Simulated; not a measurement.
# MnGa6Gd2, r2SCAN: a self-consistent calculation at fixed positions

Program: an electronic-structure code (development build), plane waves with its own PAW datasets. The cell is a slab in vacuum. It was generated, and needn't be a real material.

## Input

Lengths are in Å, energies in eV and positions fractional. Keys for the starting density, mixing and convergence are left out.

```yaml
crystal:
  lattice:
    - [6.172152, 0.0, 0.0]
    - [3.138949, 5.263062, 0.0]
    - [0.0, 0.0, 16.011723]
  atoms:
    - { symbol: Mn, position: [0.662535, 0.666574, 0.151285] }
    - { symbol: Ga, position: [0.835752, 0.302991, 0.072744] }
    - { symbol: Ga, position: [0.316197, 0.850404, 0.058084] }
    - { symbol: Ga, position: [0.479207, 0.051701, 0.238624] }
    - { symbol: Ga, position: [0.048696, 0.473841, 0.237753] }
    - { symbol: Ga, position: [0.480539, 0.485486, 0.238138] }
    - { symbol: Ga, position: [0.845897, 0.873219, 0.069026] }
    - { symbol: Gd, position: [0.311442, 0.339446, 0.080766] }
    - { symbol: Gd, position: [0.997112, 0.01044, 0.223815] }
kpoints:
  mp_grid: { grid: [4, 4, 1], shift: [0.0, 0.0, 0.0] }
magnetization:
  spin_polarized: false
scf:
  occupations: { method: cold, width: 0.0764 }
hamiltonian:
  pseudopotentials: { kind: paw }
  xc: r2scan
basis:
  ecutwfc: 500
```

## Result

- Free energy: -45320.6913 eV per cell, -5035.6324 eV per atom (its zero depends on the PAW datasets)
- Energy extrapolated to zero smearing: -45320.6925 eV per cell
- Valence electrons: 129
- k-points at the start of the run: 10
- Spin: not polarised

Electrons near each atom are the smooth valence density's integral over a sphere (radii in Å: Mn 1.40, Ga 1.40, Gd 1.40). The spheres may overlap, only waves up to 11 Å⁻¹ are summed, and the values aren't ionic charges.

| Atom | Electrons |
|---|---|
| Mn 1 | 14.78 |
| Ga 2 | 12.15 |
| Ga 3 | 11.98 |
| Ga 4 | 12.07 |
| Ga 5 | 12.07 |
| Ga 6 | 12.08 |
| Ga 7 | 12.04 |
| Gd 8 | 15.91 |
| Gd 9 | 15.90 |

Long-wave Fourier components of the smooth valence density, as its integral over the cell times exp(-iG·r), in electrons:

| h k l | d, Å | Re | Im |
|---|---|---|---|
| 0 0 1 | 16.012 | 64.7 | -91.8 |
| 0 0 2 | 8.006 | -23.3 | -65.3 |
| 1 1 0 | 5.348 | -0.74 | -1.62 |
| 0 0 3 | 5.337 | -16.3 | -4.57 |
| 1 0 0 | 5.301 | -1.86 | 0.46 |
| 0 1 0 | 5.263 | -0.66 | -1.83 |
| 1 1 1 | 5.072 | -0.35 | -1.08 |
| 1 1 -1 | 5.072 | 1.25 | -4.89 |
| 1 0 1 | 5.032 | 0.79 | 3.98 |
| 1 0 -1 | 5.032 | -1.39 | -0.14 |
| 0 1 1 | 5.000 | -1.13 | 4.14 |
| 0 1 -1 | 5.000 | 3.27 | -0.91 |
| 1 1 2 | 4.447 | -2.57 | 0.98 |
| 1 1 -2 | 4.447 | 7.58 | -3.06 |

This state isn't known to be the ground state.
